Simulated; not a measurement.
# Rb2Al2F8, PBE: a self-consistent calculation at fixed positions

Program: an electronic-structure code (development build), plane waves with its own PAW datasets. The cell is a slab in vacuum. It was generated, and needn't be a real material.

## Input

Lengths are in Å, energies in eV and positions fractional. Keys for the starting density, mixing and convergence are left out.

```yaml
crystal:
  lattice:
    - [4.916134, 0.0, 0.0]
    - [0.181711, 6.661864, 0.0]
    - [0.0, 0.0, 13.6443]
  atoms:
    - { symbol: Rb, position: [0.484888, 0.511436, 0.234029] }
    - { symbol: Rb, position: [0.00934, 0.518822, 0.035878] }
    - { symbol: Al, position: [0.988787, 0.036276, 0.221024] }
    - { symbol: Al, position: [0.519909, 0.976366, 0.037321] }
    - { symbol: F, position: [0.205114, 0.012806, 0.317557] }
    - { symbol: F, position: [0.281764, 0.016016, 0.152831] }
    - { symbol: F, position: [0.784894, 0.012279, 0.123851] }
    - { symbol: F, position: [0.677042, 0.997357, 0.298122] }
    - { symbol: F, position: [0.008078, 0.277459, 0.218146] }
    - { symbol: F, position: [0.49974, 0.720547, 0.033983] }
    - { symbol: F, position: [0.989365, 0.744587, 0.221942] }
    - { symbol: F, position: [0.481727, 0.304285, 0.028437] }
kpoints:
  mp_grid: { grid: [4, 3, 1], shift: [0.5, 0.5, 0.0] }
magnetization:
  spin_polarized: false
scf:
  occupations: { method: fermi_dirac }
  lower_state_search: "off"
hamiltonian:
  pseudopotentials: { kind: paw }
  xc: pbe
basis:
  ecutwfc: 420
```

## Result

- Free energy: -14086.2455 eV per cell, -1173.8538 eV per atom (its zero depends on the PAW datasets)
- Energy extrapolated to zero smearing: -14086.1637 eV per cell
- Valence electrons: 80
- k-points at the start of the run: 6
- Spin: not polarised

Electrons near each atom are the smooth valence density's integral over a sphere (radii in Å: Rb 1.40, Al 1.40, F 0.96). The spheres may overlap, only waves up to 11 Å⁻¹ are summed, and the values aren't ionic charges.

| Atom | Electrons |
|---|---|
| Rb 1 | 7.44 |
| Rb 2 | 7.46 |
| Al 3 | 6.25 |
| Al 4 | 3.11 |
| F 5 | 6.71 |
| F 6 | 6.80 |
| F 7 | 6.86 |
| F 8 | 6.64 |
| F 9 | 6.83 |
| F 10 | 6.74 |
| F 11 | 6.72 |
| F 12 | 6.63 |

Long-wave Fourier components of the smooth valence density, as its integral over the cell times exp(-iG·r), in electrons:

| h k l | d, Å | Re | Im |
|---|---|---|---|
| 0 0 1 | 13.644 | 32.2 | -53.9 |
| 0 0 2 | 6.822 | -13.2 | -20.6 |
| 0 1 0 | 6.662 | 11.2 | -0.08 |
| 0 1 1 | 5.986 | -6.23 | -13.7 |
| 0 1 -1 | 5.986 | -5.30 | 14.6 |
| 1 0 0 | 4.914 | -0.76 | -1.87 |
| 0 1 2 | 4.766 | -13.3 | 1.81 |
| 0 1 -2 | 4.766 | -13.1 | -0.05 |
| 1 0 1 | 4.624 | -6.86 | -4.69 |
| 1 0 -1 | 4.624 | -3.93 | 6.02 |
| 0 0 3 | 4.548 | 7.54 | 5.59 |
| 1 1 0 | 4.007 | -1.01 | 0.52 |
| 1 0 2 | 3.987 | -11.5 | -0.61 |
| 1 0 -2 | 3.987 | -13.9 | 2.59 |

This state isn't known to be the ground state.
